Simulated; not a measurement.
# MgSe, r2SCAN with spin-orbit coupling: a self-consistent calculation at fixed positions

Program: an electronic-structure code (development build), plane waves with its own PAW datasets. The cell is strained, with displaced atoms. It was generated, and needn't be a real material.

## Input

Lengths are in Å, energies in eV and positions fractional. Keys for the starting density, mixing and convergence are left out.

```yaml
crystal:
  lattice:
    - [-0.000742, 2.675894, 2.679948]
    - [2.679268, -0.001792, 2.680999]
    - [2.677679, 2.675356, -0.000203]
  atoms:
    - { symbol: Mg, position: [0.991605, 0.99392, 0.011233] }
    - { symbol: Se, position: [0.500712, 0.503416, 0.502644] }
kpoints:
  mp_grid: { grid: [6, 6, 6], shift: [0.5, 0.0, 0.5] }
magnetization:
  noncollinear: true
  spin_orbit: true
scf:
  occupations: { method: fermi_dirac }
hamiltonian:
  pseudopotentials: { kind: paw_fr }
  xc: r2scan
basis:
  ecutwfc: 500
```

## Result

- Free energy: -7404.0553 eV per cell, -3702.0277 eV per atom (its zero depends on the PAW datasets)
- Energy extrapolated to zero smearing: -7404.0553 eV per cell
- Valence electrons: 26
- k-points at the start of the run: 108
- Spin: spinor wavefunctions, with every site's spin moment under 0.01 μB

Electrons near each atom are the smooth valence density's integral over a sphere (radii in Å: Mg 1.40, Se 1.40). The spheres may overlap, only waves up to 11 Å⁻¹ are summed, and the values aren't ionic charges.

| Atom | Electrons |
|---|---|
| Mg 1 | 8.98 |
| Se 2 | 15.32 |

Long-wave Fourier components of the smooth valence density, as its integral over the cell times exp(-iG·r), in electrons:

| h k l | d, Å | Re | Im |
|---|---|---|---|
| 0 1 0 | 3.095 | -4.07 | 0.52 |
| 1 0 0 | 3.093 | -4.08 | 0.43 |
| 0 0 1 | 3.092 | -4.08 | -0.33 |
| 1 1 1 | 3.092 | -4.06 | 0.63 |
| 1 1 0 | 2.681 | 16.8 | 0.35 |
| 0 1 1 | 2.679 | 16.8 | -0.60 |
| 1 0 1 | 2.676 | 16.8 | -0.33 |
| 1 2 1 | 1.895 | 12.9 | -0.14 |
| 1 0 -1 | 1.895 | 12.8 | 0.78 |
| 0 1 -1 | 1.895 | 12.8 | 0.57 |
| 1 -1 0 | 1.894 | 12.9 | 0.20 |
| 2 1 1 | 1.894 | 12.8 | 0.07 |
| 1 1 2 | 1.893 | 12.8 | -0.71 |
| 1 2 0 | 1.617 | -1.19 | 0.92 |

This state isn't known to be the ground state.
